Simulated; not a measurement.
# Br2N2Hf2, revPBE: a self-consistent calculation at fixed positions

Program: an electronic-structure code (development build), plane waves with its own PAW datasets. The cell is disordered. It was generated, and needn't be a real material.

## Input

Lengths are in Å, energies in eV and positions fractional. Keys for the starting density, mixing and convergence are left out.

```yaml
crystal:
  lattice:
    - [4.296126, -1.072911, -0.797567]
    - [-0.260133, 4.579099, -1.345415]
    - [-0.461868, 0.896358, 6.385084]
  atoms:
    - { symbol: Br, position: [0.058801, 0.08559, 0.266768] }
    - { symbol: Br, position: [0.154031, 0.028708, 0.846617] }
    - { symbol: "N", position: [0.520973, 0.974232, 0.664748] }
    - { symbol: "N", position: [0.257862, 0.478192, 0.686334] }
    - { symbol: Hf, position: [0.697211, 0.557285, 0.448124] }
    - { symbol: Hf, position: [0.83068, 0.480099, 0.967765] }
kpoints:
  mp_grid: { grid: [4, 4, 3], shift: [0.5, 0.5, 0.5] }
magnetization:
  spin_polarized: false
scf:
  occupations: { method: fermi_dirac }
  lower_state_search: "off"
hamiltonian:
  pseudopotentials: { kind: paw }
  xc: revpbe
basis:
  ecutwfc: 420
```

## Result

- Free energy: -37799.2835 eV per cell, -6299.8806 eV per atom (its zero depends on the PAW datasets)
- Energy extrapolated to zero smearing: -37799.2034 eV per cell
- Valence electrons: 76
- k-points at the start of the run: 24
- Spin: not polarised

Electrons near each atom are the smooth valence density's integral over a sphere (radii in Å: Br 1.40, N 1.02, Hf 1.40). The spheres may overlap, only waves up to 11 Å⁻¹ are summed, and the values aren't ionic charges.

| Atom | Electrons |
|---|---|
| Br 1 | 6.06 |
| Br 2 | 6.07 |
| N 3 | 4.37 |
| N 4 | 4.38 |
| Hf 5 | 23.50 |
| Hf 6 | 23.56 |

Long-wave Fourier components of the smooth valence density, as its integral over the cell times exp(-iG·r), in electrons:

| h k l | d, Å | Re | Im |
|---|---|---|---|
| 0 0 1 | 6.061 | -0.77 | 4.49 |
| 0 1 0 | 4.538 | -32.2 | 1.66 |
| 1 0 0 | 4.147 | 5.45 | 28.5 |
| 0 1 -1 | 4.088 | -1.46 | -11.1 |
| 1 0 -1 | 4.088 | 11.8 | 0.27 |
| 1 -1 0 | 3.613 | 4.29 | -27.4 |
| 0 1 1 | 3.302 | 0.82 | -7.16 |
| 1 -1 -1 | 3.257 | -15.6 | 5.15 |
| 0 0 2 | 3.031 | 21.9 | 15.0 |
| 1 0 1 | 3.003 | 21.7 | -1.56 |
| 1 -1 1 | 2.970 | -21.4 | -12.9 |
| 1 0 -2 | 2.936 | 16.9 | 25.1 |
| 1 1 -1 | 2.856 | 1.95 | 3.12 |
| 0 1 -2 | 2.822 | -27.5 | 17.7 |

This state isn't known to be the ground state.
